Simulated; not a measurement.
# Br8Ge2, a composed functional: a self-consistent calculation at fixed positions

Program: an electronic-structure code (development build), plane waves with its own PAW datasets. The cell is a known structure type with other elements put in, at an estimated volume. It was generated, and needn't be a real material.

## Input

Lengths are in Å, energies in eV and positions fractional. Keys for the starting density, mixing and convergence are left out.

```yaml
crystal:
  lattice:
    - [0.0, 6.088091, 0.0]
    - [5.943639, -3.044045, 0.0]
    - [0.105992, 3.044045, -10.303093]
  atoms:
    - { symbol: Br, position: [0.252, 0.816, 0.606] }
    - { symbol: Br, position: [0.042, 0.684, 0.894] }
    - { symbol: Br, position: [0.748, 0.184, 0.394] }
    - { symbol: Br, position: [0.958, 0.316, 0.106] }
    - { symbol: Ge, position: [0.323, 0.75, 0.75] }
    - { symbol: Ge, position: [0.677, 0.25, 0.25] }
    - { symbol: Br, position: [0.394, 0.502, 0.714] }
    - { symbol: Br, position: [0.606, 0.998, 0.786] }
    - { symbol: Br, position: [0.606, 0.498, 0.286] }
    - { symbol: Br, position: [0.394, 0.002, 0.214] }
kpoints:
  mp_grid: { grid: [4, 3, 2], shift: [0.0, 0.5, 0.5] }
magnetization:
  spin_polarized: false
scf:
  occupations: { method: fermi_dirac }
  lower_state_search: "off"
hamiltonian:
  pseudopotentials: { kind: paw }
  xc: { exchange: rpw86, correlation: lda }
basis:
  ecutwfc: 420
```

## Result

- Free energy: -31564.8246 eV per cell, -3156.4825 eV per atom (its zero depends on the PAW datasets)
- Energy extrapolated to zero smearing: -31564.8246 eV per cell
- Valence electrons: 84
- k-points at the start of the run: 12
- Spin: not polarised

Electrons near each atom are the smooth valence density's integral over a sphere (radii in Å: Br 1.40, Ge 1.40). The spheres may overlap, only waves up to 11 Å⁻¹ are summed, and the values aren't ionic charges.

| Atom | Electrons |
|---|---|
| Br 1 | 6.74 |
| Br 2 | 6.74 |
| Br 3 | 6.74 |
| Br 4 | 6.74 |
| Ge 5 | 16.10 |
| Ge 6 | 16.10 |
| Br 7 | 6.73 |
| Br 8 | 6.73 |
| Br 9 | 6.73 |
| Br 10 | 6.73 |

Long-wave Fourier components of the smooth valence density, as its integral over the cell times exp(-iG·r), in electrons:

| h k l | d, Å | Re | Im |
|---|---|---|---|
| 1 0 1 | 5.247 | 37.6 | 0.00 |
| 1 -1 0 | 5.247 | -37.6 | 0.00 |
| 1 0 0 | 5.234 | -17.0 | 0.00 |
| 1 -1 1 | 5.234 | -17.0 | 0.00 |
| 0 1 1 | 5.171 | -37.7 | 0.00 |
| 0 0 2 | 5.152 | -37.5 | 0.00 |
| 0 1 -1 | 5.125 | 33.9 | 0.00 |
| 1 0 2 | 4.264 | 13.3 | 0.00 |
| 1 -1 -1 | 4.264 | 13.3 | 0.00 |
| 1 0 -1 | 4.245 | -20.2 | 0.00 |
| 1 -1 2 | 4.245 | 20.2 | 0.00 |
| 1 0 3 | 3.288 | -13.0 | 0.00 |
| 1 -1 -2 | 3.288 | 13.0 | 0.00 |
| 1 1 1 | 3.283 | -9.34 | 0.00 |

This state isn't known to be the ground state.
